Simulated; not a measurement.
# Cd2V4O8, PBE: a self-consistent calculation at fixed positions

Program: an electronic-structure code (development build), plane waves with its own PAW datasets. The cell is strained, with displaced atoms. It was generated, and needn't be a real material.

## Input

Lengths are in Å, energies in eV and positions fractional. Keys for the starting density, mixing and convergence are left out.

```yaml
crystal:
  lattice:
    - [-0.131524, 4.460043, 4.319597]
    - [4.631848, -0.216986, 4.405059]
    - [4.304304, 4.217961, 0.110558]
  atoms:
    - { symbol: Cd, position: [0.007465, 0.001146, 0.988577] }
    - { symbol: Cd, position: [0.247378, 0.240188, 0.248394] }
    - { symbol: V, position: [0.621193, 0.648433, 0.61987] }
    - { symbol: V, position: [0.124579, 0.630421, 0.610886] }
    - { symbol: V, position: [0.620853, 0.623349, 0.126809] }
    - { symbol: V, position: [0.632518, 0.109493, 0.621141] }
    - { symbol: O, position: [0.397061, 0.374285, 0.411377] }
    - { symbol: O, position: [0.419812, 0.867878, 0.849655] }
    - { symbol: O, position: [0.395478, 0.394311, 0.824601] }
    - { symbol: O, position: [0.865104, 0.422218, 0.860046] }
    - { symbol: O, position: [0.814905, 0.401322, 0.396796] }
    - { symbol: O, position: [0.854162, 0.868844, 0.849727] }
    - { symbol: O, position: [0.40199, 0.818482, 0.395731] }
    - { symbol: O, position: [0.846685, 0.849045, 0.433178] }
kpoints:
  mp_grid: { grid: [4, 4, 4], shift: [0.5, 0.5, 0.0] }
magnetization:
  spin_polarized: false
scf:
  occupations: { method: fermi_dirac }
  lower_state_search: "off"
hamiltonian:
  pseudopotentials: { kind: paw }
  xc: pbe
basis:
  ecutwfc: 420
```

## Result

- Free energy: -32702.0333 eV per cell, -2335.8595 eV per atom (its zero depends on the PAW datasets)
- Energy extrapolated to zero smearing: -32701.7469 eV per cell
- Valence electrons: 140
- k-points at the start of the run: 32
- Spin: not polarised

Electrons near each atom are the smooth valence density's integral over a sphere (radii in Å: Cd 1.40, V 1.40, O 0.95). The spheres may overlap, only waves up to 11 Å⁻¹ are summed, and the values aren't ionic charges.

| Atom | Electrons |
|---|---|
| Cd 1 | 18.82 |
| Cd 2 | 18.79 |
| V 3 | 12.82 |
| V 4 | 12.39 |
| V 5 | 12.46 |
| V 6 | 12.56 |
| O 7 | 5.67 |
| O 8 | 5.71 |
| O 9 | 5.66 |
| O 10 | 5.64 |
| O 11 | 5.64 |
| O 12 | 5.69 |
| O 13 | 5.69 |
| O 14 | 5.76 |

Long-wave Fourier components of the smooth valence density, as its integral over the cell times exp(-iG·r), in electrons:

| h k l | d, Å | Re | Im |
|---|---|---|---|
| 0 1 0 | 5.342 | 0.30 | 4.55 |
| 1 0 0 | 5.208 | -3.66 | 2.89 |
| 1 1 1 | 5.020 | -2.21 | -4.01 |
| 0 0 1 | 4.853 | -5.03 | 4.33 |
| 0 1 1 | 4.513 | -1.12 | -0.22 |
| 1 0 1 | 4.430 | 1.01 | -0.51 |
| 1 1 0 | 4.304 | -2.06 | -2.19 |
| 1 -1 0 | 3.336 | 30.4 | 0.96 |
| 1 2 1 | 3.187 | 29.5 | 3.19 |
| 2 1 1 | 3.101 | 29.1 | 1.08 |
| 0 1 -1 | 3.073 | 28.8 | -4.61 |
| 1 0 -1 | 3.047 | 29.1 | -2.50 |
| 1 1 2 | 3.011 | 28.6 | 4.90 |
| 0 2 1 | 2.819 | 21.1 | 23.8 |

This state isn't known to be the ground state.
